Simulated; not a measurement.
# Cd2C2O6, r2SCAN: a self-consistent calculation at fixed positions

Program: an electronic-structure code (development build), plane waves with its own PAW datasets. The cell is strained, with displaced atoms. It was generated, and needn't be a real material.

## Input

Lengths are in Å, energies in eV and positions fractional. Keys for the starting density, mixing and convergence are left out.

```yaml
crystal:
  lattice:
    - [2.517995, 4.215141, -0.032675]
    - [-2.534353, 4.224585, -0.125439]
    - [0.107874, -2.91403, 5.285681]
  atoms:
    - { symbol: Cd, position: [0.99474, 0.002016, 0.998206] }
    - { symbol: Cd, position: [0.495223, 0.498118, 0.499186] }
    - { symbol: C, position: [0.25089, 0.246551, 0.749469] }
    - { symbol: C, position: [0.749486, 0.750298, 0.246627] }
    - { symbol: O, position: [0.518996, 0.980887, 0.749979] }
    - { symbol: O, position: [0.252111, 0.506383, 0.748471] }
    - { symbol: O, position: [0.991906, 0.247311, 0.749636] }
    - { symbol: O, position: [0.485724, 0.005145, 0.247849] }
    - { symbol: O, position: [0.749469, 0.492712, 0.251557] }
    - { symbol: O, position: [0.011213, 0.745711, 0.253685] }
kpoints:
  mp_grid: { grid: [4, 4, 4], shift: [0.5, 0.0, 0.5] }
magnetization:
  spin_polarized: false
scf:
  occupations: { method: cold, width: 0.1771 }
  lower_state_search: "off"
hamiltonian:
  pseudopotentials: { kind: paw }
  xc: r2scan
basis:
  ecutwfc: 500
```

## Result

- Free energy: -20450.4061 eV per cell, -2045.0406 eV per atom (its zero depends on the PAW datasets)
- Energy extrapolated to zero smearing: -20450.4061 eV per cell
- Valence electrons: 84
- k-points at the start of the run: 32
- Spin: not polarised

Electrons near each atom are the smooth valence density's integral over a sphere (radii in Å: Cd 1.40, C 1.06, O 0.95). The spheres may overlap, only waves up to 11 Å⁻¹ are summed, and the values aren't ionic charges.

| Atom | Electrons |
|---|---|
| Cd 1 | 18.67 |
| Cd 2 | 18.68 |
| C 3 | 5.77 |
| C 4 | 5.98 |
| O 5 | 5.92 |
| O 6 | 5.99 |
| O 7 | 6.00 |
| O 8 | 5.96 |
| O 9 | 6.00 |
| O 10 | 6.03 |

Long-wave Fourier components of the smooth valence density, as its integral over the cell times exp(-iG·r), in electrons:

| h k l | d, Å | Re | Im |
|---|---|---|---|
| 0 0 1 | 5.227 | -0.12 | 0.09 |
| 1 0 0 | 4.185 | -0.09 | 0.11 |
| 0 1 0 | 4.126 | -0.02 | 0.04 |
| 1 1 -1 | 4.112 | 0.16 | -0.68 |
| 0 1 -1 | 3.882 | 17.1 | -0.56 |
| 1 0 -1 | 3.768 | 16.9 | 0.80 |
| 1 1 0 | 3.657 | 16.4 | 0.60 |
| 1 1 -2 | 2.927 | 38.2 | 0.47 |
| 1 0 1 | 2.924 | 37.5 | 1.07 |
| 0 1 1 | 2.836 | 37.3 | 0.35 |
| 0 0 2 | 2.614 | -3.37 | 0.38 |
| 0 1 -2 | 2.607 | 0.19 | -0.67 |
| 1 -1 0 | 2.525 | 18.2 | 1.19 |
| 1 0 -2 | 2.524 | 0.11 | -0.43 |

This state isn't known to be the ground state.
